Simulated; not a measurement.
# RuGd, a composed functional: a self-consistent calculation at fixed positions

Program: an electronic-structure code (development build), plane waves with its own PAW datasets. The cell is a known structure type with other elements put in, at an estimated volume. It was generated, and needn't be a real material.

## Input

Lengths are in Å, energies in eV and positions fractional. Keys for the starting density, mixing and convergence are left out.

```yaml
crystal:
  lattice:
    - [3.435634, 0.0, 0.0]
    - [0.0, 3.435634, 0.0]
    - [0.0, 0.0, 3.813745]
  atoms:
    - { symbol: Ru, position: [0.0, 0.0, 0.0] }
    - { symbol: Gd, position: [0.5, 0.5, 0.5] }
kpoints:
  mp_grid: { grid: [3, 3, 3], shift: [0, 0, 0] }
magnetization:
  spin_polarized: false
scf:
  occupations: { method: fermi_dirac }
hamiltonian:
  pseudopotentials: { kind: paw }
  xc: { preset: r2scan0, exx: 0.269 }
basis:
  ecutwfc: 500
```

## Result

The hybrid ran on the mesh above. Its free energy and density were then corrected to a 5×5×5 mesh, by adding the change that an r2SCAN run showed between the two meshes.

- Free energy: -15221.8139 eV per cell, -7610.9069 eV per atom (its zero depends on the PAW datasets)
- Valence electrons: 34
- Spin: not polarised

Electrons near each atom are the smooth valence density's integral over a sphere (radii in Å: Ru 1.40, Gd 1.40). The spheres may overlap, only waves up to 11 Å⁻¹ are summed, and the values aren't ionic charges.

| Atom | Electrons |
|---|---|
| Ru 1 | 15.00 |
| Gd 2 | 15.86 |

Long-wave Fourier components of the smooth valence density, as its integral over the cell times exp(-iG·r), in electrons:

| h k l | d, Å | Re | Im |
|---|---|---|---|
| 0 0 1 | 3.814 | -0.95 | 0.00 |
| 0 1 0 | 3.436 | -0.77 | 0.00 |
| 1 0 0 | 3.436 | -0.77 | 0.00 |
| 0 1 1 | 2.553 | 17.1 | 0.00 |
| 0 1 -1 | 2.553 | 17.1 | 0.00 |
| 1 0 1 | 2.553 | 17.1 | 0.00 |
| 1 0 -1 | 2.553 | 17.1 | 0.00 |
| 1 1 0 | 2.429 | 16.4 | 0.00 |
| 1 -1 0 | 2.429 | 16.4 | 0.00 |
| 1 1 1 | 2.049 | -0.85 | 0.00 |
| 1 1 -1 | 2.049 | -0.85 | 0.00 |
| 1 -1 1 | 2.049 | -0.85 | 0.00 |
| 1 -1 -1 | 2.049 | -0.85 | 0.00 |
| 0 0 2 | 1.907 | 11.2 | 0.00 |

This state isn't known to be the ground state.
